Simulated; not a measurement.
# InPd2Sc, r2SCAN: a self-consistent calculation at fixed positions

Program: an electronic-structure code (development build), plane waves with its own PAW datasets. The cell is a known structure type with other elements put in, then strained and with its atoms displaced. It was generated, and needn't be a real material.

## Input

Lengths are in Å, energies in eV and positions fractional. Keys for the starting density, mixing and convergence are left out.

```yaml
crystal:
  lattice:
    - [-0.060087, 3.169176, 3.228362]
    - [3.28282, -0.047128, 3.215404]
    - [3.332343, 3.205741, -0.096652]
  atoms:
    - { symbol: In, position: [0.991219, 0.99714, 0.023923] }
    - { symbol: Pd, position: [0.270234, 0.252338, 0.215721] }
    - { symbol: Pd, position: [0.745555, 0.749737, 0.732124] }
    - { symbol: Sc, position: [0.487908, 0.496065, 0.503612] }
kpoints:
  mp_grid: { grid: [5, 5, 5], shift: [0.0, 0.5, 0.0] }
magnetization:
  spin_polarized: false
scf:
  occupations: { method: fermi_dirac }
  lower_state_search: "off"
hamiltonian:
  pseudopotentials: { kind: paw }
  xc: r2scan
basis:
  ecutwfc: 500
```

## Result

- Free energy: -21727.3360 eV per cell, -5431.8340 eV per atom (its zero depends on the PAW datasets)
- Energy extrapolated to zero smearing: -21727.3045 eV per cell
- Valence electrons: 60
- k-points at the start of the run: 63
- Spin: not polarised

Electrons near each atom are the smooth valence density's integral over a sphere (radii in Å: In 1.40, Pd 1.40, Sc 1.40). The spheres may overlap, only waves up to 11 Å⁻¹ are summed, and the values aren't ionic charges.

| Atom | Electrons |
|---|---|
| In 1 | 11.63 |
| Pd 2 | 17.41 |
| Pd 3 | 17.39 |
| Sc 4 | 9.54 |

Long-wave Fourier components of the smooth valence density, as its integral over the cell times exp(-iG·r), in electrons:

| h k l | d, Å | Re | Im |
|---|---|---|---|
| 0 0 1 | 3.848 | 2.88 | -0.95 |
| 1 0 0 | 3.789 | -0.54 | 0.03 |
| 0 1 0 | 3.773 | 1.34 | -0.02 |
| 1 1 1 | 3.699 | 2.46 | -1.16 |
| 0 1 1 | 3.336 | -9.91 | -5.07 |
| 1 1 0 | 3.268 | -10.0 | 2.68 |
| 1 0 1 | 3.210 | -9.85 | -3.23 |
| 1 0 -1 | 2.374 | 28.7 | -2.21 |
| 0 1 -1 | 2.320 | 28.3 | -1.87 |
| 1 -1 0 | 2.318 | 28.6 | -0.32 |
| 1 1 2 | 2.309 | 27.7 | 3.80 |
| 1 2 1 | 2.297 | 28.2 | 1.96 |
| 2 1 1 | 2.261 | 27.6 | 1.61 |
| 0 1 2 | 2.022 | -0.82 | -1.72 |

This state isn't known to be the ground state.
